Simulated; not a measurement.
# O6WBa2Ni, PBE: a self-consistent calculation at fixed positions

Program: an electronic-structure code (development build), plane waves with its own PAW datasets. The cell is strained, with displaced atoms. It was generated, and needn't be a real material.

## Input

Lengths are in Å, energies in eV and positions fractional. Keys for the starting density, mixing and convergence are left out.

```yaml
crystal:
  lattice:
    - [-0.047471, 3.899828, 4.020615]
    - [4.056276, -0.05283, 4.025975]
    - [4.026399, 3.875311, -0.022953]
  atoms:
    - { symbol: O, position: [0.773189, 0.215586, 0.242817] }
    - { symbol: O, position: [0.214314, 0.779232, 0.26516] }
    - { symbol: O, position: [0.21015, 0.794712, 0.758165] }
    - { symbol: O, position: [0.764596, 0.214706, 0.789837] }
    - { symbol: O, position: [0.229481, 0.245412, 0.751975] }
    - { symbol: O, position: [0.748035, 0.763601, 0.254665] }
    - { symbol: W, position: [0.011519, 0.011966, 0.987327] }
    - { symbol: Ba, position: [0.257672, 0.23786, 0.239438] }
    - { symbol: Ba, position: [0.751154, 0.720951, 0.741022] }
    - { symbol: Ni, position: [0.503523, 0.473638, 0.511145] }
kpoints:
  mp_grid: { grid: [4, 4, 4], shift: [0.5, 0.5, 0.0] }
magnetization:
  spin_polarized: false
scf:
  occupations: { method: fermi_dirac }
  lower_state_search: "off"
hamiltonian:
  pseudopotentials: { kind: paw }
  xc: pbe
basis:
  ecutwfc: 420
```

## Result

- Free energy: -31534.0345 eV per cell, -3153.4034 eV per atom (its zero depends on the PAW datasets)
- Energy extrapolated to zero smearing: -31533.9533 eV per cell
- Valence electrons: 88
- k-points at the start of the run: 32
- Spin: not polarised

Electrons near each atom are the smooth valence density's integral over a sphere (radii in Å: O 0.95, W 1.40, Ba 1.40, Ni 1.38). The spheres may overlap, only waves up to 11 Å⁻¹ are summed, and the values aren't ionic charges.

| Atom | Electrons |
|---|---|
| O 1 | 5.78 |
| O 2 | 5.76 |
| O 3 | 5.79 |
| O 4 | 5.88 |
| O 5 | 5.82 |
| O 6 | 5.68 |
| W 7 | 14.37 |
| Ba 8 | 7.44 |
| Ba 9 | 7.45 |
| Ni 10 | 17.45 |

Long-wave Fourier components of the smooth valence density, as its integral over the cell times exp(-iG·r), in electrons:

| h k l | d, Å | Re | Im |
|---|---|---|---|
| 0 1 0 | 4.657 | -0.54 | -3.38 |
| 1 0 0 | 4.647 | -1.36 | -0.04 |
| 0 0 1 | 4.610 | -4.24 | 1.62 |
| 1 1 1 | 4.574 | -2.00 | -1.64 |
| 0 1 1 | 4.064 | 24.5 | -2.30 |
| 1 1 0 | 4.035 | 23.9 | 0.35 |
| 1 0 1 | 3.913 | 24.2 | 0.42 |
| 1 0 -1 | 2.870 | 17.5 | -0.18 |
| 1 2 1 | 2.857 | 17.2 | 3.54 |
| 1 -1 0 | 2.847 | 18.5 | -3.61 |
| 0 1 -1 | 2.819 | 17.1 | 0.65 |
| 2 1 1 | 2.799 | 17.2 | 0.54 |
| 1 1 2 | 2.792 | 17.2 | 3.55 |
| 1 -1 -1 | 2.455 | -8.26 | 1.15 |

This state isn't known to be the ground state.
